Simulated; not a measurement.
# Be3As6, BLYP: a self-consistent calculation at fixed positions

Program: an electronic-structure code (development build), plane waves with its own PAW datasets. The cell is a known structure type with other elements put in, at an estimated volume. It was generated, and needn't be a real material.

## Input

Lengths are in Å, energies in eV and positions fractional. Keys for the starting density, mixing and convergence are left out.

```yaml
crystal:
  lattice:
    - [5.552956, 0.0, 0.0]
    - [-2.776478, 4.809004, 0.0]
    - [0.0, 0.0, 6.141654]
  atoms:
    - { symbol: Be, position: [0.47, 0.0, 0.3333] }
    - { symbol: Be, position: [0.0, 0.47, 0.66663] }
    - { symbol: Be, position: [0.53, 0.53, 0.99997] }
    - { symbol: As, position: [0.419, 0.269, 0.213] }
    - { symbol: As, position: [0.731, 0.15, 0.54633] }
    - { symbol: As, position: [0.85, 0.581, 0.87967] }
    - { symbol: As, position: [0.269, 0.419, 0.787] }
    - { symbol: As, position: [0.15, 0.731, 0.45367] }
    - { symbol: As, position: [0.581, 0.85, 0.12033] }
kpoints:
  mp_grid: { grid: [4, 4, 3], shift: [0.0, 0.0, 0.5] }
magnetization:
  spin_polarized: false
scf:
  occupations: { method: fermi_dirac, width: 0.082 }
  lower_state_search: "off"
hamiltonian:
  pseudopotentials: { kind: paw }
  xc: blyp
basis:
  ecutwfc: 420
```

## Result

- Free energy: -29464.1827 eV per cell, -3273.7981 eV per atom (its zero depends on the PAW datasets)
- Energy extrapolated to zero smearing: -29464.1542 eV per cell
- Valence electrons: 96
- k-points at the start of the run: 10
- Spin: not polarised

Electrons near each atom are the smooth valence density's integral over a sphere (radii in Å: Be 1.31, As 1.40). The spheres may overlap, only waves up to 11 Å⁻¹ are summed, and the values aren't ionic charges.

| Atom | Electrons |
|---|---|
| Be 1 | 4.94 |
| Be 2 | 4.94 |
| Be 3 | 4.94 |
| As 4 | 14.37 |
| As 5 | 14.37 |
| As 6 | 14.37 |
| As 7 | 14.37 |
| As 8 | 14.37 |
| As 9 | 14.37 |

Long-wave Fourier components of the smooth valence density, as its integral over the cell times exp(-iG·r), in electrons:

| h k l | d, Å | Re | Im |
|---|---|---|---|
| 0 1 0 | 4.809 | -11.4 | 0.00 |
| 1 0 0 | 4.809 | -11.4 | 0.00 |
| 1 -1 0 | 4.809 | -11.4 | 0.00 |
| 1 0 1 | 3.786 | -14.2 | 24.6 |
| 1 0 -1 | 3.786 | -8.25 | -14.3 |
| 1 -1 1 | 3.786 | 16.5 | 0.00 |
| 1 -1 -1 | 3.786 | 28.4 | 0.00 |
| 0 1 1 | 3.786 | -8.25 | -14.3 |
| 0 1 -1 | 3.786 | -14.2 | 24.6 |
| 1 1 0 | 2.776 | -11.2 | 22.1 |
| 1 -2 0 | 2.776 | -11.2 | 22.1 |
| 2 -1 0 | 2.776 | -11.2 | -22.1 |
| 0 1 2 | 2.588 | 2.63 | -4.56 |
| 0 1 -2 | 2.588 | 19.0 | 33.0 |

This state isn't known to be the ground state.
